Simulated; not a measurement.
# Rh3Pb3, r2SCAN: a self-consistent calculation at fixed positions

Program: an electronic-structure code (development build), plane waves with its own PAW datasets. The cell is strained, with displaced atoms. It was generated, and needn't be a real material.

## Input

Lengths are in Å, energies in eV and positions fractional. Keys for the starting density, mixing and convergence are left out.

```yaml
crystal:
  lattice:
    - [2.804496, 4.839944, -0.051027]
    - [-2.874157, 4.880163, -0.081671]
    - [0.023897, -0.059747, 4.500467]
  atoms:
    - { symbol: Rh, position: [0.497446, 0.554759, 0.059472] }
    - { symbol: Rh, position: [0.45945, 0.021812, 0.993496] }
    - { symbol: Rh, position: [0.986335, 0.522228, 0.053863] }
    - { symbol: Pb, position: [0.307288, 0.336721, 0.464958] }
    - { symbol: Pb, position: [0.664813, 0.653893, 0.533296] }
    - { symbol: Pb, position: [0.968308, 0.985535, 0.979911] }
kpoints:
  mp_grid: { grid: [4, 4, 4], shift: [0.5, 0.5, 0.5] }
magnetization:
  spin_polarized: false
scf:
  occupations: { method: fermi_dirac }
  lower_state_search: "off"
hamiltonian:
  pseudopotentials: { kind: paw }
  xc: r2scan
basis:
  ecutwfc: 500
```

## Result

- Free energy: -55007.8228 eV per cell, -9167.9705 eV per atom (its zero depends on the PAW datasets)
- Energy extrapolated to zero smearing: -55007.7663 eV per cell
- Valence electrons: 93
- k-points at the start of the run: 32
- Spin: not polarised

Electrons near each atom are the smooth valence density's integral over a sphere (radii in Å: Rh 1.40, Pb 1.40). The spheres may overlap, only waves up to 11 Å⁻¹ are summed, and the values aren't ionic charges.

| Atom | Electrons |
|---|---|
| Rh 1 | 16.49 |
| Rh 2 | 16.41 |
| Rh 3 | 16.55 |
| Pb 4 | 12.28 |
| Pb 5 | 12.29 |
| Pb 6 | 12.09 |

Long-wave Fourier components of the smooth valence density, as its integral over the cell times exp(-iG·r), in electrons:

| h k l | d, Å | Re | Im |
|---|---|---|---|
| 0 1 0 | 4.933 | -14.4 | 5.47 |
| 1 0 0 | 4.873 | -12.6 | -1.30 |
| 1 1 0 | 4.858 | -15.7 | -3.72 |
| 0 0 1 | 4.499 | 29.7 | -7.88 |
| 0 1 -1 | 3.362 | 8.49 | -4.83 |
| 1 1 -1 | 3.346 | 2.47 | -1.68 |
| 1 0 -1 | 3.313 | 6.84 | -0.63 |
| 1 0 1 | 3.298 | 0.92 | 0.76 |
| 0 1 1 | 3.287 | 6.40 | 13.8 |
| 1 1 1 | 3.258 | 5.42 | -0.20 |
| 1 -1 0 | 2.839 | 11.0 | -1.08 |
| 1 2 0 | 2.830 | 12.2 | 9.27 |
| 2 1 0 | 2.796 | 9.18 | 12.5 |
| 0 2 0 | 2.466 | 24.8 | -9.75 |

This state isn't known to be the ground state.
